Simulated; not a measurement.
# LaSi2W2, HSE06: a self-consistent calculation at fixed positions

Program: an electronic-structure code (development build), plane waves with its own PAW datasets. The cell is a known structure type with other elements put in, then strained and with its atoms displaced. It was generated, and needn't be a real material.

## Input

Lengths are in Å, energies in eV and positions fractional. Keys for the starting density, mixing and convergence are left out.

```yaml
crystal:
  lattice:
    - [0.075959, 4.083596, 0.008479]
    - [4.199514, 0.075959, -0.126727]
    - [2.296697, 2.069141, -5.204344]
  atoms:
    - { symbol: La, position: [0.00247, 0.986191, 0.008276] }
    - { symbol: Si, position: [0.391657, 0.374025, 0.236768] }
    - { symbol: Si, position: [0.623689, 0.641197, 0.753583] }
    - { symbol: W, position: [0.760142, 0.235088, 0.524377], spin: 1.0 }
    - { symbol: W, position: [0.27105, 0.788517, 0.487237], spin: 1.0 }
kpoints:
  mp_grid: { grid: [3, 3, 2], shift: [0, 0, 0] }
magnetization:
  spin_polarized: true
scf:
  occupations: { method: gaussian, width: 0.1858 }
hamiltonian:
  pseudopotentials: { kind: paw }
  xc: hse06
basis:
  ecutwfc: 420
```

## Result

The hybrid ran on the mesh above. Its free energy and density were then corrected to a 5×5×4 mesh, by adding the change that a PBE run showed between the two meshes.

- Free energy: -28298.7323 eV per cell, -5659.7465 eV per atom (its zero depends on the PAW datasets)
- Valence electrons: 47
- k-points at the start of the run: 10
- Spin: collinear, with every site's spin moment under 0.01 μB

Electrons near each atom are the smooth valence density's integral over a sphere (radii in Å: La 1.40, Si 1.40, W 1.40). The spheres may overlap, only waves up to 11 Å⁻¹ are summed, and the values aren't ionic charges.

| Atom | Electrons |
|---|---|
| La 1 | 8.31 |
| Si 2 | 4.09 |
| Si 3 | 4.19 |
| W 4 | 12.71 |
| W 5 | 12.75 |

Long-wave Fourier components of the smooth valence density, as its integral over the cell times exp(-iG·r), in electrons:

| h k l | d, Å | Re | Im |
|---|---|---|---|
| 0 0 1 | 5.138 | -14.2 | 0.42 |
| 0 1 1 | 3.967 | 1.85 | 0.37 |
| 1 0 0 | 3.801 | 2.22 | 0.10 |
| 0 1 0 | 3.801 | 6.31 | 0.40 |
| 1 0 1 | 3.786 | 1.47 | -0.13 |
| 1 1 1 | 2.980 | -8.07 | 2.98 |
| 1 -1 0 | 2.872 | -8.19 | -0.05 |
| 0 1 2 | 2.736 | 3.60 | 0.08 |
| 1 0 -1 | 2.631 | 5.87 | -0.08 |
| 1 1 2 | 2.623 | 15.1 | -3.11 |
| 1 0 2 | 2.616 | 6.40 | -0.74 |
| 0 1 -1 | 2.576 | 0.47 | 0.45 |
| 0 0 2 | 2.569 | 13.0 | -1.24 |
| 1 -1 -1 | 2.557 | 15.0 | -0.01 |

This state isn't known to be the ground state.
